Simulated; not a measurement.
# H8Na2P2, PBE: a self-consistent calculation at fixed positions

Program: an electronic-structure code (development build), plane waves with its own PAW datasets. The cell is a known structure type with other elements put in, then strained and with its atoms displaced. It was generated, and needn't be a real material.

## Input

Lengths are in Å, energies in eV and positions fractional. Keys for the starting density, mixing and convergence are left out.

```yaml
crystal:
  lattice:
    - [3.498933, 3.375707, -0.018663]
    - [3.466149, -3.340047, -0.08192]
    - [0.100893, -0.069018, -7.138507]
  atoms:
    - { symbol: H, position: [0.1757, 0.216654, 0.740107] }
    - { symbol: H, position: [0.810235, 0.77661, 0.226722] }
    - { symbol: H, position: [0.1513, 0.157829, 0.254651] }
    - { symbol: H, position: [0.768294, 0.803744, 0.748106] }
    - { symbol: H, position: [0.704374, 0.319902, 0.554973] }
    - { symbol: H, position: [0.307929, 0.702839, 0.065593] }
    - { symbol: H, position: [0.312367, 0.712308, 0.437381] }
    - { symbol: H, position: [0.69, 0.31234, 0.973112] }
    - { symbol: Na, position: [0.352283, 0.638598, 0.758489] }
    - { symbol: Na, position: [0.643973, 0.384434, 0.280569] }
    - { symbol: P, position: [0.805934, 0.173346, 0.7477] }
    - { symbol: P, position: [0.177724, 0.81865, 0.254801] }
kpoints:
  mp_grid: { grid: [4, 4, 3], shift: [0.5, 0.5, 0.0] }
magnetization:
  spin_polarized: false
scf:
  occupations: { method: fermi_dirac }
  lower_state_search: "off"
hamiltonian:
  pseudopotentials: { kind: paw }
  xc: pbe
basis:
  ecutwfc: 420
```

## Result

- Free energy: -4604.9604 eV per cell, -383.7467 eV per atom (its zero depends on the PAW datasets)
- Energy extrapolated to zero smearing: -4604.8811 eV per cell
- Valence electrons: 36
- k-points at the start of the run: 24
- Spin: not polarised

Electrons near each atom are the smooth valence density's integral over a sphere (radii in Å: H 0.66, Na 1.40, P 1.39). The spheres may overlap, only waves up to 11 Å⁻¹ are summed, and the values aren't ionic charges.

| Atom | Electrons |
|---|---|
| H 1 | 0.58 |
| H 2 | 0.58 |
| H 3 | 0.61 |
| H 4 | 0.58 |
| H 5 | 0.66 |
| H 6 | 0.63 |
| H 7 | 0.67 |
| H 8 | 0.57 |
| Na 9 | 8.26 |
| Na 10 | 8.32 |
| P 11 | 4.33 |
| P 12 | 4.61 |

Long-wave Fourier components of the smooth valence density, as its integral over the cell times exp(-iG·r), in electrons:

| h k l | d, Å | Re | Im |
|---|---|---|---|
| 0 0 1 | 7.135 | -1.19 | -0.10 |
| 1 0 0 | 4.859 | -6.81 | 0.45 |
| 0 1 0 | 4.808 | -7.97 | 0.96 |
| 0 1 1 | 4.051 | -3.60 | 1.91 |
| 1 0 1 | 4.027 | 6.12 | -1.55 |
| 1 0 -1 | 4.005 | -5.20 | -0.74 |
| 0 1 -1 | 3.927 | 5.03 | 0.60 |
| 0 0 2 | 3.568 | -18.9 | 2.87 |
| 1 1 0 | 3.481 | 18.9 | -1.24 |
| 1 -1 0 | 3.357 | -4.06 | -0.18 |
| 1 1 1 | 3.165 | -2.94 | 0.17 |
| 1 1 -1 | 3.094 | 0.97 | 0.81 |
| 1 -1 -1 | 3.061 | 15.7 | 2.49 |
| 1 -1 1 | 3.015 | -15.4 | 0.58 |

This state isn't known to be the ground state.
